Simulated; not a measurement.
# Cu2S2Fe2O2, r2SCAN: a self-consistent calculation at fixed positions

Program: an electronic-structure code (development build), plane waves with its own PAW datasets. The cell matches entry 7129253 of the Crystallography Open Database, at 1.015 times its volume per atom.

## Input

Lengths are in Å, energies in eV and positions fractional. Keys for the starting density, mixing and convergence are left out.

```yaml
crystal:
  lattice:
    - [3.84069882, 0.0, 0.0]
    - [0.0, 3.84069882, 0.0]
    - [0.0, 0.0, 8.68752226]
  atoms:
    - { symbol: Cu, position: [0.75, 0.25, 0.5] }
    - { symbol: Cu, position: [0.25, 0.75, 0.5] }
    - { symbol: S, position: [0.25, 0.25, 0.3442] }
    - { symbol: S, position: [0.75, 0.75, 0.6558] }
    - { symbol: Fe, position: [0.25, 0.75, 0.0] }
    - { symbol: Fe, position: [0.75, 0.25, 0.0] }
    - { symbol: O, position: [0.25, 0.25, 0.9256] }
    - { symbol: O, position: [0.75, 0.75, 0.0744] }
kpoints:
  mp_grid: { grid: [5, 5, 2], shift: [0.5, 0.5, 0.5] }
magnetization:
  spin_polarized: false
scf:
  occupations: { method: fermi_dirac }
  lower_state_search: "off"
hamiltonian:
  pseudopotentials: { kind: paw }
  xc: r2scan
basis:
  ecutwfc: 500
```

## Result

- Free energy: -25178.1799 eV per cell, -3147.2725 eV per atom (its zero depends on the PAW datasets)
- Energy extrapolated to zero smearing: -25177.9663 eV per cell
- Valence electrons: 94
- k-points at the start of the run: 6
- Spin: not polarised

Electrons near each atom are the smooth valence density's integral over a sphere (radii in Å: Cu 1.40, S 1.32, Fe 1.40, O 0.95). The spheres may overlap, only waves up to 11 Å⁻¹ are summed, and the values aren't ionic charges.

| Atom | Electrons |
|---|---|
| Cu 1 | 18.70 |
| Cu 2 | 18.70 |
| S 3 | 5.31 |
| S 4 | 5.31 |
| Fe 5 | 15.67 |
| Fe 6 | 15.67 |
| O 7 | 5.62 |
| O 8 | 5.62 |

Long-wave Fourier components of the smooth valence density, as its integral over the cell times exp(-iG·r), in electrons:

| h k l | d, Å | Re | Im |
|---|---|---|---|
| 0 0 1 | 8.688 | -1.92 | 0.00 |
| 0 0 2 | 4.344 | 62.5 | 0.00 |
| 0 1 1 | 3.513 | -1.01 | 0.00 |
| 0 1 -1 | 3.513 | 1.01 | 0.00 |
| 1 0 1 | 3.513 | -1.01 | 0.00 |
| 1 0 -1 | 3.513 | 1.01 | 0.00 |
| 0 0 3 | 2.896 | -0.26 | 0.00 |
| 0 1 2 | 2.877 | 11.4 | 0.00 |
| 0 1 -2 | 2.877 | -11.4 | 0.00 |
| 1 0 2 | 2.877 | 11.4 | 0.00 |
| 1 0 -2 | 2.877 | -11.4 | 0.00 |
| 1 1 0 | 2.716 | 36.6 | 0.00 |
| 1 -1 0 | 2.716 | -36.6 | 0.00 |
| 1 1 1 | 2.592 | -11.1 | 0.00 |

This state isn't known to be the ground state.
